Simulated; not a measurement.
# I6Bi2, PBE with spin-orbit coupling: a self-consistent calculation at fixed positions

Program: an electronic-structure code (development build), plane waves with its own PAW datasets. The cell is a known structure type with other elements put in, at an estimated volume. It was generated, and needn't be a real material.

## Input

Lengths are in Å, energies in eV and positions fractional. Keys for the starting density, mixing and convergence are left out.

```yaml
crystal:
  lattice:
    - [3.927568, 6.787774, 0.0]
    - [3.927568, -6.787774, 0.0]
    - [2.620954, 0.0, -6.94349]
  atoms:
    - { symbol: I, position: [0.224, 0.224, 0.798] }
    - { symbol: I, position: [0.776, 0.776, 0.202] }
    - { symbol: I, position: [0.962, 0.6, 0.736] }
    - { symbol: I, position: [0.4, 0.038, 0.264] }
    - { symbol: I, position: [0.038, 0.4, 0.264] }
    - { symbol: I, position: [0.6, 0.962, 0.736] }
    - { symbol: Bi, position: [0.175, 0.825, 0.0] }
    - { symbol: Bi, position: [0.825, 0.175, 0.0] }
kpoints:
  mp_grid: { grid: [3, 3, 3], shift: [0.0, 0.0, 0.0] }
magnetization:
  noncollinear: true
  spin_orbit: true
scf:
  occupations: { method: fermi_dirac }
hamiltonian:
  pseudopotentials: { kind: paw_fr }
  xc: pbe
basis:
  ecutwfc: 420
```

## Result

- Free energy: -69975.4613 eV per cell, -8746.9327 eV per atom (its zero depends on the PAW datasets)
- Energy extrapolated to zero smearing: -69975.4609 eV per cell
- Valence electrons: 132
- k-points at the start of the run: 10
- Spin: spinor wavefunctions, with every site's spin moment under 0.01 μB

Electrons near each atom are the smooth valence density's integral over a sphere (radii in Å: I 1.40, Bi 1.40). The spheres may overlap, only waves up to 11 Å⁻¹ are summed, and the values aren't ionic charges.

| Atom | Electrons |
|---|---|
| I 1 | 15.08 |
| I 2 | 15.08 |
| I 3 | 15.07 |
| I 4 | 15.07 |
| I 5 | 15.07 |
| I 6 | 15.07 |
| Bi 7 | 12.69 |
| Bi 8 | 12.69 |

Long-wave Fourier components of the smooth valence density, as the integral over the cell of the density times exp(-iG·r), in electrons:

| h k l | d, Å | Re | Im |
|---|---|---|---|
| 0 0 1 | 6.944 | 29.4 | 0.00 |
| 1 -1 0 | 6.788 | -23.8 | 0.00 |
| 1 0 0 | 6.463 | 21.1 | 0.00 |
| 0 1 0 | 6.463 | 21.1 | 0.00 |
| 0 1 1 | 5.694 | 15.4 | 0.00 |
| 1 0 1 | 5.694 | 15.4 | 0.00 |
| 1 -1 -1 | 4.854 | -1.94 | 0.00 |
| 1 -1 1 | 4.854 | -1.94 | 0.00 |
| 0 1 -1 | 4.134 | 7.13 | 0.00 |
| 1 0 -1 | 4.134 | 7.13 | 0.00 |
| 1 1 1 | 3.860 | 5.67 | 0.00 |
| 1 -2 0 | 3.853 | -24.3 | 0.00 |
| 2 -1 0 | 3.853 | -24.3 | 0.00 |
| 1 1 0 | 3.675 | -47.0 | 0.00 |

This state isn't known to be the ground state.
